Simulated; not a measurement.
# IrF6W, LDA: a self-consistent calculation at fixed positions

Program: an electronic-structure code (development build), plane waves with its own PAW datasets. The cell is a known structure type with other elements put in, at an estimated volume. It was generated, and needn't be a real material.

## Input

Lengths are in Å, energies in eV and positions fractional. Keys for the starting density, mixing and convergence are left out.

```yaml
crystal:
  lattice:
    - [3.41633416, 1.97242539, 2.24248072]
    - [-3.41633416, 1.97242539, 2.24248072]
    - [0.0, -3.94484088, 2.24248072]
  atoms:
    - { symbol: Ir, position: [0.0, 0.0, 0.0] }
    - { symbol: F, position: [0.2369, 0.3236, 0.9315] }
    - { symbol: F, position: [0.9315, 0.2369, 0.3236] }
    - { symbol: F, position: [0.3236, 0.9315, 0.2369] }
    - { symbol: F, position: [0.7631, 0.6764, 0.0685] }
    - { symbol: F, position: [0.0685, 0.7631, 0.6764] }
    - { symbol: F, position: [0.6764, 0.0685, 0.7631] }
    - { symbol: W, position: [0.5, 0.5001, 0.5] }
kpoints:
  mp_grid: { grid: [4, 4, 4], shift: [0.0, 0.0, 0.0] }
magnetization:
  spin_polarized: false
scf:
  occupations: { method: fermi_dirac }
  lower_state_search: "off"
hamiltonian:
  pseudopotentials: { kind: paw }
  xc: lda
basis:
  ecutwfc: 420
```

## Result

- Free energy: -26543.2741 eV per cell, -3317.9093 eV per atom (its zero depends on the PAW datasets)
- Energy extrapolated to zero smearing: -26543.1036 eV per cell
- Valence electrons: 73
- k-points at the start of the run: 36
- Spin: not polarised

Electrons near each atom are the smooth valence density's integral over a sphere (radii in Å: Ir 1.40, F 0.96, W 1.40). The spheres may overlap, only waves up to 11 Å⁻¹ are summed, and the values aren't ionic charges.

| Atom | Electrons |
|---|---|
| Ir 1 | 18.58 |
| F 2 | 6.80 |
| F 3 | 6.80 |
| F 4 | 6.80 |
| F 5 | 6.80 |
| F 6 | 6.80 |
| F 7 | 6.80 |
| W 8 | 11.69 |

Long-wave Fourier components of the smooth valence density, as its integral over the cell times exp(-iG·r), in electrons:

| h k l | d, Å | Re | Im |
|---|---|---|---|
| 1 0 0 | 4.443 | 9.71 | 0.00 |
| 0 1 0 | 4.443 | 9.71 | 0.01 |
| 0 0 1 | 4.443 | 9.71 | 0.00 |
| 0 1 -1 | 3.416 | 16.1 | -0.01 |
| 1 0 -1 | 3.416 | 16.1 | 0.00 |
| 1 -1 0 | 3.416 | 16.1 | 0.01 |
| 1 1 0 | 2.924 | 11.6 | 0.00 |
| 1 0 1 | 2.924 | 11.6 | 0.00 |
| 0 1 1 | 2.924 | 11.6 | 0.00 |
| 1 1 -1 | 2.708 | 11.1 | 0.00 |
| 1 -1 1 | 2.708 | 11.1 | 0.00 |
| 1 -1 -1 | 2.708 | 11.1 | 0.00 |
| 1 1 1 | 2.243 | -24.4 | 0.00 |
| 2 0 0 | 2.222 | 3.61 | 0.00 |

This state isn't known to be the ground state.
